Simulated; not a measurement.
# C3N2Al6Ga, PBE with spin-orbit coupling: a self-consistent calculation at fixed positions

Program: an electronic-structure code (development build), plane waves with its own PAW datasets. The cell is a crystal's, with a point defect. It was generated, and needn't be a real material.

## Input

Lengths are in Å, energies in eV and positions fractional. Keys for the starting density, mixing and convergence are left out.

```yaml
crystal:
  lattice:
    - [1.808902, 2.896585, -0.079375]
    - [-1.66048, 2.810893, -0.060606]
    - [-0.126578, -2.234504, 13.768016]
  atoms:
    - { symbol: C, position: [0.8617, 0.864935, 0.592423] }
    - { symbol: "N", position: [0.249692, 0.268303, 0.780619] }
    - { symbol: Al, position: [0.918315, 0.908577, 0.739862] }
    - { symbol: "N", position: [0.740029, 0.734036, 0.22499] }
    - { symbol: Al, position: [0.314893, 0.308777, 0.925516] }
    - { symbol: Al, position: [0.805172, 0.810636, 0.421221] }
    - { symbol: Al, position: [0.087249, 0.09156, 0.253669] }
    - { symbol: C, position: [0.983332, 0.006857, 0.002258] }
    - { symbol: Al, position: [0.18941, 0.192856, 0.572711] }
    - { symbol: C, position: [0.143032, 0.132666, 0.407459] }
    - { symbol: Al, position: [0.689783, 0.685472, 0.072543] }
    - { symbol: Ga, position: [0.2685, 0.322696, 0.157255] }
kpoints:
  mp_grid: { grid: [6, 6, 2], shift: [0.5, 0.5, 0.0] }
magnetization:
  noncollinear: true
  spin_orbit: true
scf:
  occupations: { method: fermi_dirac, width: 0.0606 }
hamiltonian:
  pseudopotentials: { kind: paw_fr }
  xc: pbe
basis:
  ecutwfc: 420
```

## Result

- Free energy: -8523.3259 eV per cell, -710.2772 eV per atom (its zero depends on the PAW datasets)
- Energy extrapolated to zero smearing: -8523.3098 eV per cell
- Valence electrons: 53
- k-points at the start of the run: 36
- Spin: spinor wavefunctions, with every site's spin moment under 0.01 μB

Electrons near each atom are the smooth valence density's integral over a sphere (radii in Å: C 1.06, N 1.02, Al 1.40, Ga 1.40). The spheres may overlap, only waves up to 11 Å⁻¹ are summed, and the values aren't ionic charges.

| Atom | Electrons |
|---|---|
| C 1 | 4.02 |
| N 2 | 4.93 |
| Al 3 | 2.68 |
| N 4 | 5.09 |
| Al 5 | 2.41 |
| Al 6 | 2.89 |
| Al 7 | 3.51 |
| C 8 | 3.80 |
| Al 9 | 2.87 |
| C 10 | 4.02 |
| Al 11 | 3.15 |
| Ga 12 | 13.40 |

Long-wave Fourier components of the smooth valence density, as its integral over the cell times exp(-iG·r), in electrons:

| h k l | d, Å | Re | Im |
|---|---|---|---|
| 0 0 1 | 13.709 | 5.77 | -10.8 |
| 0 0 2 | 6.854 | -5.98 | -10.9 |
| 0 0 3 | 4.569 | -10.1 | -1.97 |
| 0 0 4 | 3.427 | -1.79 | 6.47 |
| 1 0 0 | 3.014 | 5.41 | -9.04 |
| 1 0 -1 | 3.012 | 1.07 | -5.89 |
| 0 1 0 | 2.886 | 1.65 | -8.20 |
| 1 0 1 | 2.880 | -4.05 | -3.70 |
| 0 1 -1 | 2.875 | -1.29 | -7.81 |
| 1 0 -2 | 2.874 | 5.78 | 2.98 |
| 1 1 -1 | 2.851 | -2.13 | -3.38 |
| 1 1 0 | 2.803 | -13.0 | 4.73 |
| 1 1 -2 | 2.780 | 2.41 | -7.84 |
| 0 1 1 | 2.776 | -4.98 | -1.52 |

This state isn't known to be the ground state.
